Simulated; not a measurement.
# PbPS4Li2, PBE: a self-consistent calculation at fixed positions

Program: an electronic-structure code (development build), plane waves with its own PAW datasets. The cell is a known structure type with other elements put in, at an estimated volume. It was generated, and needn't be a real material.

## Input

Lengths are in Å, energies in eV and positions fractional. Keys for the starting density, mixing and convergence are left out.

```yaml
crystal:
  lattice:
    - [-3.229283, 3.229283, 3.842176]
    - [3.229283, -3.229283, 3.842176]
    - [3.229283, 3.229283, -3.842176]
  atoms:
    - { symbol: Pb, position: [0.0, 0.0, 0.0] }
    - { symbol: P, position: [0.5, 0.5, 0.0] }
    - { symbol: S, position: [0.4654, 0.4654, 0.606] }
    - { symbol: S, position: [0.5346, 0.1406, 0.0] }
    - { symbol: S, position: [0.8594, 0.8594, 0.394] }
    - { symbol: S, position: [0.1406, 0.5346, 0.0] }
    - { symbol: Li, position: [0.75, 0.25, 0.5] }
    - { symbol: Li, position: [0.25, 0.75, 0.5] }
kpoints:
  mp_grid: { grid: [4, 4, 4], shift: [0.5, 0.5, 0.5] }
magnetization:
  spin_polarized: false
scf:
  occupations: { method: fermi_dirac }
  lower_state_search: "off"
hamiltonian:
  pseudopotentials: { kind: paw }
  xc: pbe
basis:
  ecutwfc: 420
```

## Result

- Free energy: -16684.7791 eV per cell, -2085.5974 eV per atom (its zero depends on the PAW datasets)
- Energy extrapolated to zero smearing: -16684.7367 eV per cell
- Valence electrons: 49
- k-points at the start of the run: 11
- Spin: not polarised

Electrons near each atom are the smooth valence density's integral over a sphere (radii in Å: Pb 1.40, P 1.39, S 1.32, Li 1.40). The spheres may overlap, only waves up to 11 Å⁻¹ are summed, and the values aren't ionic charges.

| Atom | Electrons |
|---|---|
| Pb 1 | 11.81 |
| P 2 | 4.88 |
| S 3 | 5.37 |
| S 4 | 5.37 |
| S 5 | 5.37 |
| S 6 | 5.37 |
| Li 7 | 2.88 |
| Li 8 | 2.88 |

Long-wave Fourier components of the smooth valence density, as its integral over the cell times exp(-iG·r), in electrons:

| h k l | d, Å | Re | Im |
|---|---|---|---|
| 0 1 0 | 4.944 | 4.34 | 0.00 |
| 0 1 -1 | 4.944 | 4.34 | 0.00 |
| 1 0 0 | 4.944 | 4.34 | 0.00 |
| 1 0 -1 | 4.944 | 4.34 | 0.00 |
| 0 0 1 | 4.567 | 10.5 | 0.00 |
| 1 -1 0 | 4.567 | 10.5 | 0.00 |
| 1 1 -1 | 3.842 | 0.76 | 0.00 |
| 1 -1 1 | 3.229 | 4.34 | 0.00 |
| 1 -1 -1 | 3.229 | 4.34 | 0.00 |
| 0 2 -1 | 2.940 | 12.1 | -8.16 |
| 1 1 0 | 2.940 | 12.1 | 8.16 |
| 1 1 -2 | 2.940 | 12.1 | 8.16 |
| 2 0 -1 | 2.940 | 12.1 | -8.16 |
| 0 1 1 | 2.704 | 6.58 | -4.38 |

This state isn't known to be the ground state.
